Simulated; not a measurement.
# H8Ru2Mg4Si2Au2Y2, PBE: a self-consistent calculation at fixed positions

Program: an electronic-structure code (development build), plane waves with its own PAW datasets. The cell is a stack of two films. It was generated, and needn't be a real material.

## Input

Lengths are in Å, energies in eV and positions fractional. Keys for the starting density, mixing and convergence are left out.

```yaml
crystal:
  lattice:
    - [4.935378, -0.073498, 0.080954]
    - [0.387781, 7.348114, 0.220791]
    - [0.137794, 0.246192, 8.213699]
  atoms:
    - { symbol: H, position: [0.394939, 0.882438, 0.134381] }
    - { symbol: H, position: [0.922065, 0.402662, 0.119809] }
    - { symbol: H, position: [0.914139, 0.603545, 0.337178] }
    - { symbol: H, position: [0.340652, 0.094243, 0.351136] }
    - { symbol: Ru, position: [0.521101, 0.059146, 0.179664] }
    - { symbol: Ru, position: [0.764504, 0.446425, 0.289689] }
    - { symbol: H, position: [0.333367, 0.201256, 0.060103] }
    - { symbol: H, position: [0.980162, 0.286558, 0.420173] }
    - { symbol: H, position: [0.53512, 0.563279, 0.194186] }
    - { symbol: H, position: [0.73353, 0.934405, 0.282682] }
    - { symbol: Mg, position: [0.542897, 0.791261, 0.426519] }
    - { symbol: Mg, position: [0.735248, 0.711885, 0.046076] }
    - { symbol: Mg, position: [0.295917, 0.39475, 0.317451] }
    - { symbol: Mg, position: [0.004201, 0.103971, 0.154525] }
    - { symbol: Si, position: [0.409429, 0.963928, 0.740462] }
    - { symbol: Si, position: [0.914539, 0.460954, 0.873553] }
    - { symbol: Au, position: [0.404983, 0.375, 0.74305] }
    - { symbol: Au, position: [0.904279, 0.883646, 0.873107] }
    - { symbol: "Y", position: [0.920425, 0.164795, 0.612384] }
    - { symbol: "Y", position: [0.920799, 0.664807, 0.603835] }
kpoints:
  mp_grid: { grid: [4, 3, 3], shift: [0.0, 0.0, 0.5] }
magnetization:
  spin_polarized: false
scf:
  occupations: { method: fermi_dirac }
  lower_state_search: "off"
hamiltonian:
  pseudopotentials: { kind: paw }
  xc: pbe
basis:
  ecutwfc: 420
```

## Result

- Free energy: -54843.8448 eV per cell, -2742.1922 eV per atom (its zero depends on the PAW datasets)
- Energy extrapolated to zero smearing: -54843.7518 eV per cell
- Valence electrons: 148
- k-points at the start of the run: 19
- Spin: not polarised

Electrons near each atom are the smooth valence density's integral over a sphere (radii in Å: H 0.66, Ru 1.40, Mg 1.40, Si 1.40, Au 1.40, Y 1.40). The spheres may overlap, only waves up to 11 Å⁻¹ are summed, and the values aren't ionic charges.

| Atom | Electrons |
|---|---|
| H 1 | 0.75 |
| H 2 | 0.71 |
| H 3 | 0.82 |
| H 4 | 0.68 |
| Ru 5 | 15.73 |
| Ru 6 | 15.79 |
| H 7 | 0.70 |
| H 8 | 0.76 |
| H 9 | 0.78 |
| H 10 | 0.77 |
| Mg 11 | 9.11 |
| Mg 12 | 9.95 |
| Mg 13 | 9.25 |
| Mg 14 | 9.21 |
| Si 15 | 2.99 |
| Si 16 | 3.18 |
| Au 17 | 17.73 |
| Au 18 | 18.12 |
| Y 19 | 8.93 |
| Y 20 | 9.02 |

Long-wave Fourier components of the smooth valence density, as its integral over the cell times exp(-iG·r), in electrons:

| h k l | d, Å | Re | Im |
|---|---|---|---|
| 0 0 1 | 8.200 | 3.93 | -8.20 |
| 0 1 0 | 7.343 | 0.72 | -5.28 |
| 0 1 1 | 5.640 | 10.4 | 5.37 |
| 0 1 -1 | 5.315 | 26.2 | 7.00 |
| 1 0 0 | 4.931 | -1.17 | 24.9 |
| 1 0 1 | 4.284 | 13.9 | 21.0 |
| 1 0 -1 | 4.170 | -2.55 | -5.96 |
| 1 1 0 | 4.164 | -15.6 | 10.4 |
| 0 0 2 | 4.100 | -30.1 | -1.99 |
| 1 -1 0 | 4.026 | 28.3 | -4.00 |
| 1 1 1 | 3.805 | -31.7 | 23.4 |
| 0 1 2 | 3.674 | -1.81 | 18.0 |
| 0 2 0 | 3.672 | 6.59 | 17.1 |
| 1 1 -1 | 3.627 | 26.5 | -1.99 |

This state isn't known to be the ground state.
